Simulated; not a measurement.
# Ir2Si2Nd, PBE: a self-consistent calculation at fixed positions

Program: an electronic-structure code (development build), plane waves with its own PAW datasets. The cell is a known structure type with other elements put in, then strained and with its atoms displaced. It was generated, and needn't be a real material.

## Input

Lengths are in Å, energies in eV and positions fractional. Keys for the starting density, mixing and convergence are left out.

```yaml
crystal:
  lattice:
    - [0.036226, 4.11646, 0.014951]
    - [4.077898, 0.036226, -0.00482]
    - [2.062664, 2.058969, -4.756402]
  atoms:
    - { symbol: Ir, position: [0.737957, 0.276923, 0.501329] }
    - { symbol: Ir, position: [0.29175, 0.790847, 0.449779] }
    - { symbol: Si, position: [0.404691, 0.33516, 0.244266] }
    - { symbol: Si, position: [0.598668, 0.638751, 0.786734] }
    - { symbol: Nd, position: [0.979727, 0.025843, 0.000768] }
kpoints:
  mp_grid: { grid: [5, 5, 4], shift: [0.0, 0.0, 0.0] }
magnetization:
  spin_polarized: true
scf:
  occupations: { method: tetrahedron }
hamiltonian:
  pseudopotentials: { kind: paw }
  xc: pbe
basis:
  ecutwfc: 420
```

## Result

- Free energy: -32476.2679 eV per cell, -6495.2536 eV per atom (its zero depends on the PAW datasets)
- Valence electrons: 56
- k-points at the start of the run: 51
- Spin: collinear
- Total spin moment of the cell: about 3.0 μB

Electrons near each atom are the smooth valence density's integral over a sphere (radii in Å: Ir 1.40, Si 1.40, Nd 1.40). The spheres may overlap, only waves up to 11 Å⁻¹ are summed, and the values aren't ionic charges. The spin moments are the program's own, from other spheres that don't overlap.

| Atom | Electrons | Spin moment, μB |
|---|---|---|
| Ir 1 | 16.28 | -0.03 |
| Ir 2 | 16.42 | -0.03 |
| Si 3 | 4.87 | 0.00 |
| Si 4 | 3.92 | -0.01 |
| Nd 5 | 11.71 | 3.00 |

Long-wave Fourier components of the smooth valence density, as the integral over the cell of the density times exp(-iG·r), in electrons:

| h k l | d, Å | Re | Im |
|---|---|---|---|
| 0 0 1 | 4.761 | -15.8 | -4.27 |
| 1 0 0 | 3.788 | 1.29 | 1.49 |
| 1 0 1 | 3.768 | 6.08 | 1.34 |
| 0 1 1 | 3.752 | 7.89 | -1.54 |
| 0 1 0 | 3.745 | 7.27 | -1.78 |
| 1 1 1 | 2.923 | -10.8 | 2.70 |
| 1 -1 0 | 2.871 | -11.1 | -0.74 |
| 1 0 -1 | 2.522 | 10.7 | -0.61 |
| 0 1 2 | 2.508 | 0.82 | -1.29 |
| 1 0 2 | 2.505 | 8.15 | 0.99 |
| 0 1 -1 | 2.502 | 2.57 | 0.58 |
| 1 1 0 | 2.495 | 19.9 | -4.93 |
| 1 1 2 | 2.487 | 21.2 | -0.28 |
| 1 -1 -1 | 2.466 | 20.3 | 0.92 |

This state isn't known to be the ground state. An open f shell has many self-consistent states, and a run often ends in a higher one.
